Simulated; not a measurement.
# ThAs, r2SCAN with spin-orbit coupling: a self-consistent calculation at fixed positions

Program: an electronic-structure code (development build), plane waves with its own PAW datasets. The cell is a known structure type with other elements put in, then strained and with its atoms displaced. It was generated, and needn't be a real material.

## Input

Lengths are in Å, energies in eV and positions fractional. Keys for the starting density, mixing and convergence are left out.

```yaml
crystal:
  lattice:
    - [-0.003059, 3.012663, 3.017912]
    - [3.016845, -0.003119, 3.017973]
    - [3.017086, 3.012964, -0.00336]
  atoms:
    - { symbol: Th, position: [0.427035, 0.538993, 0.528364] }
    - { symbol: As, position: [0.021732, 0.944331, 0.00832] }
kpoints:
  mp_grid: { grid: [5, 5, 5], shift: [0.5, 0.0, 0.5] }
magnetization:
  noncollinear: true
  spin_orbit: true
scf:
  occupations: { method: fermi_dirac }
hamiltonian:
  pseudopotentials: { kind: paw_fr }
  xc: r2scan
basis:
  ecutwfc: 500
```

## Result

- Free energy: -18077.5294 eV per cell, -9038.7647 eV per atom (its zero depends on the PAW datasets)
- Energy extrapolated to zero smearing: -18077.5050 eV per cell
- Valence electrons: 27
- k-points at the start of the run: 63
- Spin: spinor wavefunctions, with every site's spin moment under 0.01 μB

Electrons near each atom are the smooth valence density's integral over a sphere (radii in Å: Th 1.40, As 1.40). The spheres may overlap, only waves up to 11 Å⁻¹ are summed, and the values aren't ionic charges.

| Atom | Electrons |
|---|---|
| Th 1 | 8.53 |
| As 2 | 14.44 |

Long-wave Fourier components of the smooth valence density, as its integral over the cell times exp(-iG·r), in electrons:

| h k l | d, Å | Re | Im |
|---|---|---|---|
| 0 0 1 | 3.486 | 6.24 | 0.31 |
| 0 1 0 | 3.485 | 5.63 | 5.06 |
| 1 0 0 | 3.485 | 6.58 | -3.76 |
| 1 1 1 | 3.481 | 6.04 | 1.62 |
| 1 1 0 | 3.020 | 13.7 | 2.97 |
| 0 1 1 | 3.018 | 13.2 | 1.42 |
| 1 0 1 | 3.014 | 13.7 | -0.85 |
| 1 0 -1 | 2.136 | 8.74 | 0.20 |
| 0 1 -1 | 2.135 | 8.44 | 2.89 |
| 1 -1 0 | 2.134 | 7.80 | -2.65 |
| 1 2 1 | 2.134 | 8.03 | 3.43 |
| 2 1 1 | 2.132 | 8.87 | 0.85 |
| 1 1 2 | 2.132 | 8.90 | 0.63 |
| 1 1 -1 | 1.821 | 5.62 | 1.43 |

This state isn't known to be the ground state.
